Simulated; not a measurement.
# Rb8Se12Ge4, a composed functional: a self-consistent calculation at fixed positions

Program: an electronic-structure code (development build), plane waves with its own PAW datasets. The cell is disordered. It was generated, and needn't be a real material.

## Input

Lengths are in Å, energies in eV and positions fractional. Keys for the starting density, mixing and convergence are left out.

```yaml
crystal:
  lattice:
    - [9.028683, 1.358147, -1.168774]
    - [-1.394259, 9.725724, 0.795942]
    - [0.496457, -1.065479, 9.740728]
  atoms:
    - { symbol: Rb, position: [0.621932, 0.297266, 0.159831] }
    - { symbol: Rb, position: [0.447684, 0.171461, 0.505] }
    - { symbol: Rb, position: [0.853016, 0.402598, 0.828275] }
    - { symbol: Rb, position: [0.923757, 0.092644, 0.41294] }
    - { symbol: Se, position: [0.17153, 0.981271, 0.862512] }
    - { symbol: Se, position: [0.910668, 0.081338, 0.738725] }
    - { symbol: Se, position: [0.339785, 0.746826, 0.643795] }
    - { symbol: Se, position: [0.928759, 0.493879, 0.259461] }
    - { symbol: Ge, position: [0.013609, 0.710702, 0.889224] }
    - { symbol: Ge, position: [0.086315, 0.780506, 0.233443] }
    - { symbol: Ge, position: [0.136305, 0.518598, 0.071658] }
    - { symbol: Ge, position: [0.250793, 0.537771, 0.822549] }
    - { symbol: Se, position: [0.466223, 0.005384, 0.811819] }
    - { symbol: Se, position: [0.596403, 0.909644, 0.322011] }
    - { symbol: Se, position: [0.984545, 0.596114, 0.540333] }
    - { symbol: Se, position: [0.708427, 0.470354, 0.499213] }
    - { symbol: Rb, position: [0.403914, 0.611401, 0.32887] }
    - { symbol: Rb, position: [0.847459, 0.975356, 0.032803] }
    - { symbol: Rb, position: [0.713563, 0.799754, 0.639111] }
    - { symbol: Rb, position: [0.567172, 0.664927, 0.980144] }
    - { symbol: Se, position: [0.236974, 0.450487, 0.555352] }
    - { symbol: Se, position: [0.313, 0.970445, 0.207199] }
    - { symbol: Se, position: [0.14579, 0.233517, 0.686749] }
    - { symbol: Se, position: [0.404634, 0.285433, 0.852768] }
kpoints:
  mp_grid: { grid: [2, 2, 2], shift: [0.5, 0.0, 0.0] }
magnetization:
  spin_polarized: false
scf:
  occupations: { method: fermi_dirac }
  lower_state_search: "off"
hamiltonian:
  pseudopotentials: { kind: paw }
  xc: { exchange: r2scan, correlation: pbe }
total_charge: -1
basis:
  ecutwfc: 500
```

## Result

- Free energy: -109161.4350 eV per cell, -4548.3931 eV per atom (its zero depends on the PAW datasets)
- Energy extrapolated to zero smearing: -109161.2846 eV per cell
- Valence electrons: 321
- k-points at the start of the run: 4
- Spin: not polarised

Electrons near each atom are the smooth valence density's integral over a sphere (radii in Å: Rb 1.40, Se 1.40, Ge 1.40). The spheres may overlap, only waves up to 11 Å⁻¹ are summed, and the values aren't ionic charges.

| Atom | Electrons |
|---|---|
| Rb 1 | 7.46 |
| Rb 2 | 7.47 |
| Rb 3 | 7.48 |
| Rb 4 | 7.48 |
| Se 5 | 14.67 |
| Se 6 | 14.97 |
| Se 7 | 14.81 |
| Se 8 | 14.83 |
| Ge 9 | 12.54 |
| Ge 10 | 12.44 |
| Ge 11 | 12.62 |
| Ge 12 | 12.53 |
| Se 13 | 14.79 |
| Se 14 | 14.89 |
| Se 15 | 14.71 |
| Se 16 | 14.90 |
| Rb 17 | 7.48 |
| Rb 18 | 7.49 |
| Rb 19 | 7.49 |
| Rb 20 | 7.46 |
| Se 21 | 14.89 |
| Se 22 | 14.77 |
| Se 23 | 14.81 |
| Se 24 | 14.84 |

Long-wave Fourier components of the smooth valence density, as its integral over the cell times exp(-iG·r), in electrons:

| h k l | d, Å | Re | Im |
|---|---|---|---|
| 0 1 0 | 9.851 | -12.9 | 18.8 |
| 0 0 1 | 9.764 | -10.4 | 41.1 |
| 1 0 0 | 9.165 | 22.3 | -45.3 |
| 0 1 -1 | 7.058 | -1.81 | -2.43 |
| 1 0 -1 | 7.014 | -27.0 | -22.1 |
| 0 1 1 | 6.818 | 48.6 | 9.82 |
| 1 -1 0 | 6.732 | -34.7 | -5.33 |
| 1 1 0 | 6.688 | -23.4 | 13.3 |
| 1 0 1 | 6.393 | 35.8 | -12.9 |
| 1 1 -1 | 5.768 | 17.6 | 14.6 |
| 1 -1 -1 | 5.661 | 19.9 | -52.4 |
| 1 -1 1 | 5.431 | -19.4 | 13.3 |
| 1 1 1 | 5.297 | 3.38 | 19.6 |
| 0 2 0 | 4.926 | 51.2 | -5.10 |

This state isn't known to be the ground state.
